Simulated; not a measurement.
# F6CdPd, PBE with spin-orbit coupling: a self-consistent calculation at fixed positions

Program: an electronic-structure code (development build), plane waves with its own PAW datasets. The cell is strained, with displaced atoms. It was generated, and needn't be a real material.

## Input

Lengths are in Å, energies in eV and positions fractional. Keys for the starting density, mixing and convergence are left out.

```yaml
crystal:
  lattice:
    - [5.060604, 0.021362, 0.124302]
    - [-2.511802, 4.450994, -0.039675]
    - [-2.406766, 1.501049, 4.696616]
  atoms:
    - { symbol: F, position: [0.193591, 0.077238, 0.725748] }
    - { symbol: F, position: [0.846846, 0.366668, 0.727383] }
    - { symbol: F, position: [0.589294, 0.739546, 0.778998] }
    - { symbol: F, position: [0.771179, 0.835416, 0.305165] }
    - { symbol: F, position: [0.11454, 0.617605, 0.247916] }
    - { symbol: F, position: [0.44329, 0.22546, 0.260679] }
    - { symbol: Cd, position: [0.506756, 0.518565, 0.512461] }
    - { symbol: Pd, position: [0.005376, 0.989934, 0.002901], spin: 1, spin_axis: [-0.43865, 0.27358, 0.856] }
kpoints:
  mp_grid: { grid: [4, 4, 4], shift: [0.0, 0.0, 0.5] }
magnetization:
  noncollinear: true
  spin_orbit: true
scf:
  occupations: { method: fermi_dirac, width: 0.0536 }
hamiltonian:
  pseudopotentials: { kind: paw_fr }
  xc: pbe
basis:
  ecutwfc: 420
```

## Result

- Free energy: -20075.9361 eV per cell, -2509.4920 eV per atom (its zero depends on the PAW datasets)
- Energy extrapolated to zero smearing: -20075.9361 eV per cell
- Valence electrons: 80
- k-points at the start of the run: 64
- Spin: spinor wavefunctions, with every site's spin moment under 0.01 μB

Electrons near each atom are the smooth valence density's integral over a sphere (radii in Å: F 0.96, Cd 1.40, Pd 1.40). The spheres may overlap, only waves up to 11 Å⁻¹ are summed, and the values aren't ionic charges.

| Atom | Electrons |
|---|---|
| F 1 | 6.69 |
| F 2 | 6.69 |
| F 3 | 6.67 |
| F 4 | 6.79 |
| F 5 | 6.69 |
| F 6 | 6.59 |
| Cd 7 | 19.53 |
| Pd 8 | 17.31 |

Long-wave Fourier components of the smooth valence density, as its integral over the cell times exp(-iG·r), in electrons:

| h k l | d, Å | Re | Im |
|---|---|---|---|
| 0 0 1 | 4.747 | -5.20 | 1.16 |
| 1 0 0 | 4.274 | -1.95 | 2.72 |
| 0 1 0 | 4.245 | -1.50 | 4.78 |
| 1 -1 -1 | 4.146 | 0.81 | -3.85 |
| 1 -1 0 | 3.798 | 30.9 | -3.69 |
| 0 1 1 | 3.797 | 30.7 | -0.01 |
| 1 0 -1 | 3.674 | 29.1 | -1.68 |
| 1 0 1 | 2.838 | 19.7 | -2.46 |
| 0 1 -1 | 2.769 | 18.3 | -0.21 |
| 1 -1 -2 | 2.714 | 24.8 | 1.11 |
| 1 1 0 | 2.573 | 13.1 | -3.37 |
| 1 -2 -1 | 2.555 | 10.8 | 2.94 |
| 2 -1 -1 | 2.528 | -0.39 | 0.26 |
| 1 -1 1 | 2.431 | -6.06 | 1.10 |

This state isn't known to be the ground state.
